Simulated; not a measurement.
# W3Cl9SbBr, PBEsol: a self-consistent calculation at fixed positions

Program: an electronic-structure code (development build), plane waves with its own PAW datasets. The cell is a crystal's, with a point defect. It was generated, and needn't be a real material.

## Input

Lengths are in Å, energies in eV and positions fractional. Keys for the starting density, mixing and convergence are left out.

```yaml
crystal:
  lattice:
    - [3.572596, 6.335847, 0.016324]
    - [-3.646251, 6.378372, -0.068487]
    - [0.103833, -0.036872, 8.84214]
  atoms:
    - { symbol: W, position: [0.348675, 0.322054, 0.327016] }
    - { symbol: W, position: [0.658677, 0.668544, 0.688649] }
    - { symbol: Cl, position: [0.356344, 0.843822, 0.311676] }
    - { symbol: Cl, position: [0.792372, 0.346771, 0.332558] }
    - { symbol: Cl, position: [0.855334, 0.78629, 0.31879] }
    - { symbol: Cl, position: [0.204703, 0.161235, 0.680851] }
    - { symbol: Cl, position: [0.147341, 0.653752, 0.685053] }
    - { symbol: Cl, position: [0.660729, 0.193134, 0.671693] }
    - { symbol: Cl, position: [0.463829, 0.537873, 0.995334] }
    - { symbol: Cl, position: [0.991288, 0.483198, 0.011118] }
    - { symbol: Cl, position: [0.511159, 0.008137, 0.004448] }
    - { symbol: W, position: [2.6e-05, 0.996649, 0.008396] }
    - { symbol: Sb, position: [0.343763, 0.323251, 0.822997] }
    - { symbol: Br, position: [0.666238, 0.66026, 0.18845] }
kpoints:
  mp_grid: { grid: [3, 3, 2], shift: [0.5, 0.0, 0.5] }
magnetization:
  spin_polarized: false
scf:
  occupations: { method: fermi_dirac }
  lower_state_search: "off"
hamiltonian:
  pseudopotentials: { kind: paw }
  xc: pbesol
basis:
  ecutwfc: 420
```

## Result

- Free energy: -49435.3078 eV per cell, -3531.0934 eV per atom (its zero depends on the PAW datasets)
- Energy extrapolated to zero smearing: -49434.4893 eV per cell
- Valence electrons: 127
- k-points at the start of the run: 9
- Spin: not polarised

Electrons near each atom are the smooth valence density's integral over a sphere (radii in Å: W 1.40, Cl 1.28, Sb 1.40, Br 1.40). The spheres may overlap, only waves up to 11 Å⁻¹ are summed, and the values aren't ionic charges.

| Atom | Electrons |
|---|---|
| W 1 | 11.65 |
| W 2 | 11.66 |
| Cl 3 | 6.13 |
| Cl 4 | 6.09 |
| Cl 5 | 6.10 |
| Cl 6 | 6.22 |
| Cl 7 | 6.14 |
| Cl 8 | 6.15 |
| Cl 9 | 6.11 |
| Cl 10 | 6.11 |
| Cl 11 | 6.12 |
| W 12 | 11.65 |
| Sb 13 | 13.17 |
| Br 14 | 6.22 |

Long-wave Fourier components of the smooth valence density, as its integral over the cell times exp(-iG·r), in electrons:

| h k l | d, Å | Re | Im |
|---|---|---|---|
| 0 0 1 | 8.840 | 13.1 | 6.05 |
| 1 1 0 | 6.357 | -10.7 | 6.47 |
| 0 1 0 | 6.308 | -10.5 | -6.27 |
| 1 0 0 | 6.245 | -13.4 | -5.75 |
| 0 1 -1 | 5.195 | -0.63 | 2.66 |
| 1 1 -1 | 5.181 | 10.2 | 5.44 |
| 1 1 1 | 5.141 | -1.31 | -1.56 |
| 1 0 1 | 5.141 | 11.3 | -7.60 |
| 0 1 1 | 5.076 | 11.0 | -3.96 |
| 1 0 -1 | 5.062 | -1.02 | 0.06 |
| 0 0 2 | 4.420 | -16.6 | 5.33 |
| 1 2 0 | 3.673 | 26.8 | -0.37 |
| 0 1 -2 | 3.662 | -2.61 | 5.63 |
| 1 1 -2 | 3.643 | 26.8 | 0.85 |

This state isn't known to be the ground state.
